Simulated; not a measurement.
# Ta2Ga, a composed functional: a self-consistent calculation at fixed positions

Program: an electronic-structure code (development build), plane waves with its own PAW datasets. The cell is a known structure type with other elements put in, at an estimated volume. It was generated, and needn't be a real material.

## Input

Lengths are in Å, energies in eV and positions fractional. Keys for the starting density, mixing and convergence are left out.

```yaml
crystal:
  lattice:
    - [0.0, 3.078188, 3.078188]
    - [3.078188, 0.0, 3.078188]
    - [3.078188, 3.078188, 0.0]
  atoms:
    - { symbol: Ta, position: [0.25, 0.25, 0.25] }
    - { symbol: Ta, position: [0.75, 0.75, 0.75] }
    - { symbol: Ga, position: [0.0, 0.0, 0.0] }
kpoints:
  mp_grid: { grid: [5, 5, 5], shift: [0.0, 0.0, 0.0] }
magnetization:
  spin_polarized: false
scf:
  occupations: { method: fermi_dirac }
  lower_state_search: "off"
hamiltonian:
  pseudopotentials: { kind: paw }
  xc: { exchange: r2scan, correlation: pbe }
basis:
  ecutwfc: 500
```

## Result

- Free energy: -23672.9129 eV per cell, -7890.9710 eV per atom (its zero depends on the PAW datasets)
- Energy extrapolated to zero smearing: -23672.8828 eV per cell
- Valence electrons: 39
- k-points at the start of the run: 10
- Spin: not polarised

Electrons near each atom are the smooth valence density's integral over a sphere (radii in Å: Ta 1.40, Ga 1.40). The spheres may overlap, only waves up to 11 Å⁻¹ are summed, and the values aren't ionic charges.

| Atom | Electrons |
|---|---|
| Ta 1 | 11.04 |
| Ta 2 | 11.04 |
| Ga 3 | 12.85 |

Long-wave Fourier components of the smooth valence density, as its integral over the cell times exp(-iG·r), in electrons:

| h k l | d, Å | Re | Im |
|---|---|---|---|
| 0 0 1 | 3.554 | 9.96 | 0.00 |
| 0 1 0 | 3.554 | 9.96 | 0.00 |
| 1 0 0 | 3.554 | 9.96 | 0.00 |
| 1 1 1 | 3.554 | 9.96 | 0.00 |
| 0 1 1 | 3.078 | -4.13 | 0.00 |
| 1 0 1 | 3.078 | -4.13 | 0.00 |
| 1 1 0 | 3.078 | -4.13 | 0.00 |
| 0 1 -1 | 2.177 | 15.4 | 0.00 |
| 1 0 -1 | 2.177 | 15.4 | 0.00 |
| 1 1 2 | 2.177 | 15.4 | 0.00 |
| 1 2 1 | 2.177 | 15.4 | 0.00 |
| 1 -1 0 | 2.177 | 15.4 | 0.00 |
| 2 1 1 | 2.177 | 15.4 | 0.00 |
| 0 1 2 | 1.856 | 6.37 | 0.00 |

This state isn't known to be the ground state.
